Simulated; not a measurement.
# Pb2Br2Cl2, HSE06: a self-consistent calculation at fixed positions

Program: an electronic-structure code (development build), plane waves with its own PAW datasets. The cell is a known structure type with other elements put in, at an estimated volume. It was generated, and needn't be a real material.

## Input

Lengths are in Å, energies in eV and positions fractional. Keys for the starting density, mixing and convergence are left out.

```yaml
crystal:
  lattice:
    - [4.397136, 0.0, 0.0]
    - [0.0, 4.397136, 0.0]
    - [0.0, 0.0, 7.75143]
  atoms:
    - { symbol: Pb, position: [0.0, 0.5, 0.208] }
    - { symbol: Pb, position: [0.5, 0.0, 0.792] }
    - { symbol: Br, position: [0.0, 0.5, 0.65] }
    - { symbol: Br, position: [0.5, 0.0, 0.35] }
    - { symbol: Cl, position: [0.0, 0.0, 0.0] }
    - { symbol: Cl, position: [0.5, 0.5, 0.0] }
kpoints:
  mp_grid: { grid: [3, 3, 1], shift: [0, 0, 0] }
magnetization:
  spin_polarized: false
scf:
  occupations: { method: gaussian, width: 0.1645 }
hamiltonian:
  pseudopotentials: { kind: paw }
  xc: hse06
basis:
  ecutwfc: 420
```

## Result

The hybrid ran on the mesh above. Its free energy and density were then corrected to a 4×4×3 mesh, by adding the change that a PBE run showed between the two meshes.

- Free energy: -31555.6655 eV per cell, -5259.2776 eV per atom (its zero depends on the PAW datasets)
- Valence electrons: 56
- k-points at the start of the run: 3
- Spin: not polarised

Electrons near each atom are the smooth valence density's integral over a sphere (radii in Å: Pb 1.40, Br 1.40, Cl 1.28). The spheres may overlap, only waves up to 11 Å⁻¹ are summed, and the values aren't ionic charges.

| Atom | Electrons |
|---|---|
| Pb 1 | 11.83 |
| Pb 2 | 11.83 |
| Br 3 | 6.09 |
| Br 4 | 6.09 |
| Cl 5 | 6.36 |
| Cl 6 | 6.36 |

Long-wave Fourier components of the smooth valence density, as its integral over the cell times exp(-iG·r), in electrons:

| h k l | d, Å | Re | Im |
|---|---|---|---|
| 0 0 1 | 7.751 | 11.7 | 0.00 |
| 0 0 2 | 3.876 | -9.17 | 0.00 |
| 0 1 1 | 3.825 | 0.00 | 10.9 |
| 0 1 -1 | 3.825 | 0.00 | -10.9 |
| 1 0 1 | 3.825 | 0.00 | -10.9 |
| 1 0 -1 | 3.825 | 0.00 | 10.9 |
| 1 1 0 | 3.109 | -14.2 | 0.00 |
| 1 -1 0 | 3.109 | -14.2 | 0.00 |
| 0 1 2 | 2.908 | 0.00 | 12.4 |
| 0 1 -2 | 2.908 | 0.00 | -12.4 |
| 1 0 2 | 2.908 | 0.00 | -12.4 |
| 1 0 -2 | 2.908 | 0.00 | 12.4 |
| 1 1 1 | 2.886 | 6.08 | 0.00 |
| 1 1 -1 | 2.886 | 6.08 | 0.00 |

This state isn't known to be the ground state.
